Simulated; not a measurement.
# Cl8Pa2, r2SCAN: a self-consistent calculation at fixed positions

Program: an electronic-structure code (development build), plane waves with its own PAW datasets. The cell is a known structure type with other elements put in, at an estimated volume, with no exact symmetry. It was generated, and needn't be a real material.

## Input

Lengths are in Å, energies in eV and positions fractional. Keys for the starting density, mixing and convergence are left out.

```yaml
crystal:
  lattice:
    - [-4.31716998, 4.31282898, 3.95458356]
    - [4.14039461, -4.26709252, 3.70782578]
    - [4.40199877, 4.3519203, -3.90386374]
  atoms:
    - { symbol: Cl, position: [0.346386, 0.814718, 0.543842] }
    - { symbol: Cl, position: [0.776375, 0.722458, 0.436014] }
    - { symbol: Cl, position: [0.790761, 0.835592, 0.98181] }
    - { symbol: Cl, position: [0.809381, 0.359755, 0.069004] }
    - { symbol: Cl, position: [0.641391, 0.19959, 0.456662] }
    - { symbol: Cl, position: [0.190404, 0.671364, 0.954805] }
    - { symbol: Cl, position: [0.27478, 0.199773, 0.077715] }
    - { symbol: Cl, position: [0.212498, 0.268098, 0.589774] }
    - { symbol: Pa, position: [0.096635, 0.850956, 0.245849] }
    - { symbol: Pa, position: [0.858396, 0.103766, 0.746799] }
kpoints:
  mp_grid: { grid: [3, 3, 3], shift: [0.5, 0.5, 0.5] }
magnetization:
  spin_polarized: false
scf:
  occupations: { method: methfessel_paxton, width: 0.0881 }
  lower_state_search: "off"
hamiltonian:
  pseudopotentials: { kind: paw }
  xc: r2scan
basis:
  ecutwfc: 500
```

## Result

- Free energy: -36003.4272 eV per cell, -3600.3427 eV per atom (its zero depends on the PAW datasets)
- Energy extrapolated to zero smearing: -36003.4281 eV per cell
- Valence electrons: 82
- k-points at the start of the run: 14
- Spin: not polarised

Electrons near each atom are the smooth valence density's integral over a sphere (radii in Å: Cl 1.28, Pa 1.40). The spheres may overlap, only waves up to 11 Å⁻¹ are summed, and the values aren't ionic charges.

| Atom | Electrons |
|---|---|
| Cl 1 | 6.30 |
| Cl 2 | 6.25 |
| Cl 3 | 6.37 |
| Cl 4 | 6.27 |
| Cl 5 | 6.24 |
| Cl 6 | 6.26 |
| Cl 7 | 6.21 |
| Cl 8 | 6.21 |
| Pa 9 | 9.67 |
| Pa 10 | 9.52 |

Long-wave Fourier components of the smooth valence density, as its integral over the cell times exp(-iG·r), in electrons:

| h k l | d, Å | Re | Im |
|---|---|---|---|
| 0 0 1 | 6.142 | 0.33 | -2.14 |
| 1 -1 0 | 6.019 | -0.19 | -3.14 |
| 1 0 -1 | 5.834 | 13.7 | 0.64 |
| 1 0 0 | 5.773 | 13.6 | 1.46 |
| 0 1 -1 | 5.701 | -12.9 | -1.23 |
| 0 1 0 | 5.572 | 13.3 | 1.54 |
| 1 -1 1 | 4.332 | -18.5 | -1.40 |
| 1 -1 -1 | 4.267 | 19.3 | -0.74 |
| 1 1 -1 | 3.828 | 1.48 | 1.64 |
| 1 0 -2 | 3.497 | 0.60 | 1.16 |
| 0 1 -2 | 3.485 | 4.32 | 2.39 |
| 2 -1 0 | 3.471 | -0.48 | 0.48 |
| 2 -1 -1 | 3.467 | -2.06 | -0.19 |
| 1 0 1 | 3.457 | 4.83 | -0.90 |

This state isn't known to be the ground state.
